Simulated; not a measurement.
# Na2Mn2Cl6, r2SCAN: a self-consistent calculation at fixed positions

Program: an electronic-structure code (development build), plane waves with its own PAW datasets. The cell is strained, with displaced atoms. It was generated, and needn't be a real material.

## Input

Lengths are in Å, energies in eV and positions fractional. Keys for the starting density, mixing and convergence are left out.

```yaml
crystal:
  lattice:
    - [6.712326, -0.027203, 0.101377]
    - [-3.379722, 5.772885, -0.161083]
    - [-3.268514, 1.813278, 6.127889]
  atoms:
    - { symbol: Na, position: [0.146632, 0.849546, 0.415755] }
    - { symbol: Na, position: [0.854976, 0.145797, 0.557808] }
    - { symbol: Mn, position: [0.346038, 0.662796, 0.022929] }
    - { symbol: Mn, position: [0.662947, 0.31949, 0.983061] }
    - { symbol: Cl, position: [0.433616, 0.916746, 0.23484] }
    - { symbol: Cl, position: [0.054658, 0.269013, 0.229714] }
    - { symbol: Cl, position: [0.708587, 0.562116, 0.225378] }
    - { symbol: Cl, position: [0.546718, 0.072415, 0.74771] }
    - { symbol: Cl, position: [0.925395, 0.733989, 0.768274] }
    - { symbol: Cl, position: [0.285884, 0.41542, 0.76746] }
kpoints:
  mp_grid: { grid: [3, 3, 3], shift: [0.0, 0.0, 0.5] }
magnetization:
  spin_polarized: false
scf:
  occupations: { method: fermi_dirac }
  lower_state_search: "off"
hamiltonian:
  pseudopotentials: { kind: paw }
  xc: r2scan
basis:
  ecutwfc: 500
```

## Result

- Free energy: -17295.9640 eV per cell, -1729.5964 eV per atom (its zero depends on the PAW datasets)
- Energy extrapolated to zero smearing: -17295.7205 eV per cell
- Valence electrons: 90
- k-points at the start of the run: 14
- Spin: not polarised

Electrons near each atom are the smooth valence density's integral over a sphere (radii in Å: Na 1.40, Mn 1.40, Cl 1.28). The spheres may overlap, only waves up to 11 Å⁻¹ are summed, and the values aren't ionic charges.

| Atom | Electrons |
|---|---|
| Na 1 | 8.26 |
| Na 2 | 8.26 |
| Mn 3 | 13.85 |
| Mn 4 | 13.89 |
| Cl 5 | 6.24 |
| Cl 6 | 6.21 |
| Cl 7 | 6.21 |
| Cl 8 | 6.22 |
| Cl 9 | 6.19 |
| Cl 10 | 6.20 |

Long-wave Fourier components of the smooth valence density, as its integral over the cell times exp(-iG·r), in electrons:

| h k l | d, Å | Re | Im |
|---|---|---|---|
| 0 0 1 | 6.210 | 15.6 | -1.58 |
| 0 1 0 | 5.560 | -4.31 | -0.91 |
| 1 0 0 | 5.530 | -7.56 | 0.32 |
| 1 -1 -1 | 5.481 | -7.79 | -1.48 |
| 1 -1 0 | 5.037 | -16.9 | 0.66 |
| 1 0 -1 | 4.896 | -16.1 | 0.75 |
| 0 1 1 | 4.815 | -13.8 | 0.22 |
| 0 1 -1 | 3.690 | -25.9 | -0.42 |
| 1 0 1 | 3.638 | -24.8 | -0.52 |
| 1 -1 -2 | 3.557 | -27.7 | 2.51 |
| 2 -1 -1 | 3.355 | 22.7 | -3.97 |
| 1 -2 -1 | 3.341 | 23.7 | -3.50 |
| 1 1 0 | 3.321 | 24.6 | -0.16 |
| 1 -1 1 | 3.204 | -7.09 | 1.50 |

This state isn't known to be the ground state.
